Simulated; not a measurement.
# NiCuCe2Sn2, r2SCAN: a self-consistent calculation at fixed positions

Program: an electronic-structure code (development build), plane waves with its own PAW datasets. The cell is a crystal's, with a point defect. It was generated, and needn't be a real material.

## Input

Lengths are in Å, energies in eV and positions fractional. Keys for the starting density, mixing and convergence are left out.

```yaml
crystal:
  lattice:
    - [2.192902, 3.825044, -0.004202]
    - [-2.190735, 3.823793, -0.029891]
    - [0.044087, -0.03378, 7.740062]
  atoms:
    - { symbol: Ni, position: [0.345333, 0.322833, 0.250697] }
    - { symbol: Cu, position: [0.660435, 0.679892, 0.751214] }
    - { symbol: Ce, position: [0.002859, 0.00085, 0.005718] }
    - { symbol: Ce, position: [0.001983, 0.000384, 0.498536] }
    - { symbol: Sn, position: [0.330115, 0.335424, 0.746894] }
    - { symbol: Sn, position: [0.674478, 0.666057, 0.246032] }
kpoints:
  mp_grid: { grid: [5, 5, 3], shift: [0.0, 0.5, 0.5] }
magnetization:
  spin_polarized: false
scf:
  occupations: { method: fermi_dirac }
  lower_state_search: standard
hamiltonian:
  pseudopotentials: { kind: paw }
  xc: r2scan
basis:
  ecutwfc: 500
```

## Result

- Free energy: -37736.2529 eV per cell, -6289.3755 eV per atom (its zero depends on the PAW datasets)
- Energy extrapolated to zero smearing: -37736.0755 eV per cell
- Valence electrons: 89
- k-points at the start of the run: 38
- Spin: not polarised

Electrons near each atom are the smooth valence density's integral over a sphere (radii in Å: Ni 1.38, Cu 1.40, Ce 1.40, Sn 1.40). The spheres may overlap, only waves up to 11 Å⁻¹ are summed, and the values aren't ionic charges.

| Atom | Electrons |
|---|---|
| Ni 1 | 17.70 |
| Cu 2 | 18.72 |
| Ce 3 | 9.35 |
| Ce 4 | 9.34 |
| Sn 5 | 12.61 |
| Sn 6 | 12.62 |

Long-wave Fourier components of the smooth valence density, as its integral over the cell times exp(-iG·r), in electrons:

| h k l | d, Å | Re | Im |
|---|---|---|---|
| 0 0 1 | 7.739 | 0.13 | 0.49 |
| 0 0 2 | 3.870 | -38.1 | -0.87 |
| 1 1 0 | 3.824 | -13.6 | -0.40 |
| 1 0 0 | 3.804 | -13.6 | 1.02 |
| 0 1 0 | 3.802 | -10.8 | 0.94 |
| 1 1 -1 | 3.441 | -10.1 | 0.58 |
| 0 1 -1 | 3.432 | 11.2 | 1.02 |
| 1 0 1 | 3.422 | -8.92 | -0.07 |
| 1 1 1 | 3.417 | 9.97 | -1.69 |
| 1 0 -1 | 3.406 | 8.84 | 1.04 |
| 0 1 1 | 3.393 | -11.3 | -0.01 |
| 1 1 -2 | 2.732 | 29.2 | 0.15 |
| 0 1 -2 | 2.732 | 26.8 | -1.00 |
| 1 0 2 | 2.720 | 29.2 | -1.32 |

This state isn't known to be the ground state.
